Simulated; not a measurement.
# TiIr3, PBE with spin-orbit coupling: a self-consistent calculation at fixed positions

Program: an electronic-structure code (development build), plane waves with its own PAW datasets. The cell is a known structure type with other elements put in, at an estimated volume. It was generated, and needn't be a real material.

## Input

Lengths are in Å, energies in eV and positions fractional. Keys for the starting density, mixing and convergence are left out.

```yaml
crystal:
  lattice:
    - [3.851675, 0.0, 0.0]
    - [0.0, 3.851675, 0.0]
    - [0.0, 0.0, 3.851675]
  atoms:
    - { symbol: Ti, position: [0.0, 0.0, 0.0] }
    - { symbol: Ir, position: [0.0, 0.5, 0.5] }
    - { symbol: Ir, position: [0.5, 0.0, 0.5] }
    - { symbol: Ir, position: [0.5, 0.5, 0.0] }
kpoints:
  mp_grid: { grid: [5, 5, 5], shift: [0.0, 0.0, 0.0] }
magnetization:
  noncollinear: true
  spin_orbit: true
scf:
  occupations: { method: fermi_dirac, width: 0.0112 }
hamiltonian:
  pseudopotentials: { kind: paw_fr }
  xc: pbe
basis:
  ecutwfc: 420
```

## Result

- Free energy: -38404.1297 eV per cell, -9601.0324 eV per atom (its zero depends on the PAW datasets)
- Energy extrapolated to zero smearing: -38404.1275 eV per cell
- Valence electrons: 63
- k-points at the start of the run: 10
- Spin: spinor wavefunctions, with every site's spin moment under 0.01 μB

Electrons near each atom are the smooth valence density's integral over a sphere (radii in Å: Ti 1.40, Ir 1.40). The spheres may overlap, only waves up to 11 Å⁻¹ are summed, and the values aren't ionic charges.

| Atom | Electrons |
|---|---|
| Ti 1 | 11.29 |
| Ir 2 | 16.20 |
| Ir 3 | 16.20 |
| Ir 4 | 16.20 |

Long-wave Fourier components of the smooth valence density, as its integral over the cell times exp(-iG·r), in electrons:

| h k l | d, Å | Re | Im |
|---|---|---|---|
| 0 0 1 | 3.852 | -3.44 | 0.00 |
| 0 1 0 | 3.852 | -3.44 | 0.00 |
| 1 0 0 | 3.852 | -3.44 | 0.00 |
| 0 1 1 | 2.724 | -2.26 | 0.00 |
| 0 1 -1 | 2.724 | -2.26 | 0.00 |
| 1 0 1 | 2.724 | -2.26 | 0.00 |
| 1 0 -1 | 2.724 | -2.26 | 0.00 |
| 1 1 0 | 2.724 | -2.26 | 0.00 |
| 1 -1 0 | 2.724 | -2.26 | 0.00 |
| 1 1 1 | 2.224 | 25.7 | 0.00 |
| 1 1 -1 | 2.224 | 25.7 | 0.00 |
| 1 -1 1 | 2.224 | 25.7 | 0.00 |
| 1 -1 -1 | 2.224 | 25.7 | 0.00 |
| 0 0 2 | 1.926 | 20.3 | 0.00 |

This state isn't known to be the ground state.
